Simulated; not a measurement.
# Pt3Ho, PBE: a self-consistent calculation at fixed positions

Program: an electronic-structure code (development build), plane waves with its own PAW datasets. The cell is disordered. It was generated, and needn't be a real material.

## Input

Lengths are in Å, energies in eV and positions fractional. Keys for the starting density, mixing and convergence are left out.

```yaml
crystal:
  lattice:
    - [4.847422, 0.541032, 0.787377]
    - [0.460363, 4.169409, 0.400051]
    - [-0.011045, 0.036269, 3.873627]
  atoms:
    - { symbol: Pt, position: [0.40534, 0.499516, 0.728349] }
    - { symbol: Pt, position: [0.073049, 0.512582, 0.294504] }
    - { symbol: Pt, position: [0.093764, 0.090445, 0.867785] }
    - { symbol: Ho, position: [0.569464, 0.997089, 0.246933] }
kpoints:
  mp_grid: { grid: [4, 5, 5], shift: [0.5, 0.5, 0.0] }
magnetization:
  spin_polarized: false
scf:
  occupations: { method: fermi_dirac }
  lower_state_search: "off"
hamiltonian:
  pseudopotentials: { kind: paw }
  xc: pbe
basis:
  ecutwfc: 420
```

## Result

- Free energy: -48887.0330 eV per cell, -12221.7583 eV per atom (its zero depends on the PAW datasets)
- Energy extrapolated to zero smearing: -48886.6574 eV per cell
- Valence electrons: 75
- k-points at the start of the run: 50
- Spin: not polarised

Electrons near each atom are the smooth valence density's integral over a sphere (radii in Å: Pt 1.40, Ho 1.40). The spheres may overlap, only waves up to 11 Å⁻¹ are summed, and the values aren't ionic charges.

| Atom | Electrons |
|---|---|
| Pt 1 | 17.25 |
| Pt 2 | 17.16 |
| Pt 3 | 17.14 |
| Ho 4 | 19.10 |

Long-wave Fourier components of the smooth valence density, as its integral over the cell times exp(-iG·r), in electrons:

| h k l | d, Å | Re | Im |
|---|---|---|---|
| 1 0 0 | 4.761 | -2.45 | -15.4 |
| 0 1 0 | 4.090 | 0.48 | -6.00 |
| 0 0 1 | 3.816 | 3.72 | -5.61 |
| 1 1 0 | 3.503 | -9.05 | 7.98 |
| 1 0 1 | 3.201 | 16.8 | -1.37 |
| 0 1 1 | 2.893 | 15.8 | -11.1 |
| 1 1 1 | 2.818 | 15.3 | 23.2 |
| 1 -1 0 | 2.814 | -2.42 | 14.8 |
| 1 0 -1 | 2.795 | -6.76 | -2.54 |
| 0 1 -1 | 2.697 | 4.92 | 3.06 |
| 1 1 -1 | 2.395 | -6.65 | -33.6 |
| 2 0 0 | 2.381 | 18.5 | -15.1 |
| 1 -1 1 | 2.302 | 9.69 | 27.8 |
| 2 1 0 | 2.286 | -1.41 | -16.6 |

This state isn't known to be the ground state.
